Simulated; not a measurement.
# Ru4Tb2Si4, PBE: a self-consistent calculation at fixed positions

Program: an electronic-structure code (development build), plane waves with its own PAW datasets. The cell matches entry 1538172 of the Crystallography Open Database, at 1.039 times its volume per atom.

## Input

Lengths are in Å, energies in eV and positions fractional. Keys for the starting density, mixing and convergence are left out.

```yaml
crystal:
  lattice:
    - [0.0, 4.20972529, 0.0]
    - [2.10486264, -2.10486264, 4.84817328]
    - [-4.20972529, 0.0, 9.69634656]
  atoms:
    - { symbol: Ru, position: [0.125, 0.25, 0.625] }
    - { symbol: Ru, position: [0.625, 0.25, 0.125] }
    - { symbol: Ru, position: [0.375, 0.75, 0.875] }
    - { symbol: Ru, position: [0.875, 0.75, 0.375] }
    - { symbol: Tb, position: [0.0, 0.0, 0.0] }
    - { symbol: Tb, position: [0.5, 0.0, 0.5] }
    - { symbol: Si, position: [0.1855, 0.371, 0.1855] }
    - { symbol: Si, position: [0.6855, 0.371, 0.6855] }
    - { symbol: Si, position: [0.3145, 0.629, 0.3145] }
    - { symbol: Si, position: [0.8145, 0.629, 0.8145] }
kpoints:
  mp_grid: { grid: [5, 5, 3], shift: [0.0, 0.5, 0.0] }
magnetization:
  spin_polarized: true
scf:
  occupations: { method: gaussian, width: 0.0272 }
hamiltonian:
  pseudopotentials: { kind: paw }
  xc: pbe
basis:
  ecutwfc: 420
```

## Result

- Free energy: -45954.1001 eV per cell, -4595.4100 eV per atom (its zero depends on the PAW datasets)
- Energy extrapolated to zero smearing: -45954.0991 eV per cell
- Valence electrons: 118
- k-points at the start of the run: 38 (the crystal's symmetry wasn't imposed)
- Spin: collinear
- Total spin moment of the cell: about 12.0 μB

Electrons near each atom are the smooth valence density's integral over a sphere (radii in Å: Ru 1.40, Tb 1.40, Si 1.40). The spheres may overlap, only waves up to 11 Å⁻¹ are summed, and the values aren't ionic charges. The spin moments are the program's own, from other spheres that don't overlap.

| Atom | Electrons | Spin moment, μB |
|---|---|---|
| Ru 1 | 15.38 | 0.03 |
| Ru 2 | 15.38 | 0.02 |
| Ru 3 | 15.38 | 0.02 |
| Ru 4 | 15.38 | 0.03 |
| Tb 5 | 16.69 | 5.90 |
| Tb 6 | 16.68 | 5.90 |
| Si 7 | 3.86 | 0.00 |
| Si 8 | 3.86 | 0.00 |
| Si 9 | 3.86 | 0.00 |
| Si 10 | 3.86 | 0.00 |

Long-wave Fourier components of the smooth valence density, as its integral over the cell times exp(-iG·r), in electrons:

| h k l | d, Å | Re | Im |
|---|---|---|---|
| 0 1 2 | 4.848 | -22.6 | 0.00 |
| 1 0 1 | 3.861 | 22.1 | 0.00 |
| 1 -1 -1 | 3.861 | 22.1 | 0.00 |
| 0 0 2 | 3.861 | 22.1 | 0.00 |
| 0 1 0 | 3.861 | 22.1 | 0.00 |
| 1 0 -1 | 2.977 | -11.3 | 0.00 |
| 1 -1 1 | 2.977 | -11.3 | 0.00 |
| 1 1 3 | 2.564 | 22.0 | 0.00 |
| 0 1 4 | 2.564 | 22.0 | 0.00 |
| 1 -2 -3 | 2.564 | 22.0 | 0.00 |
| 0 2 2 | 2.564 | 22.0 | 0.00 |
| 1 1 1 | 2.537 | 52.1 | 0.00 |
| 1 -1 -3 | 2.537 | 52.1 | 0.00 |
| 1 0 3 | 2.537 | 52.1 | 0.00 |

This state isn't known to be the ground state. An open f shell has many self-consistent states, and a run often ends in a higher one.
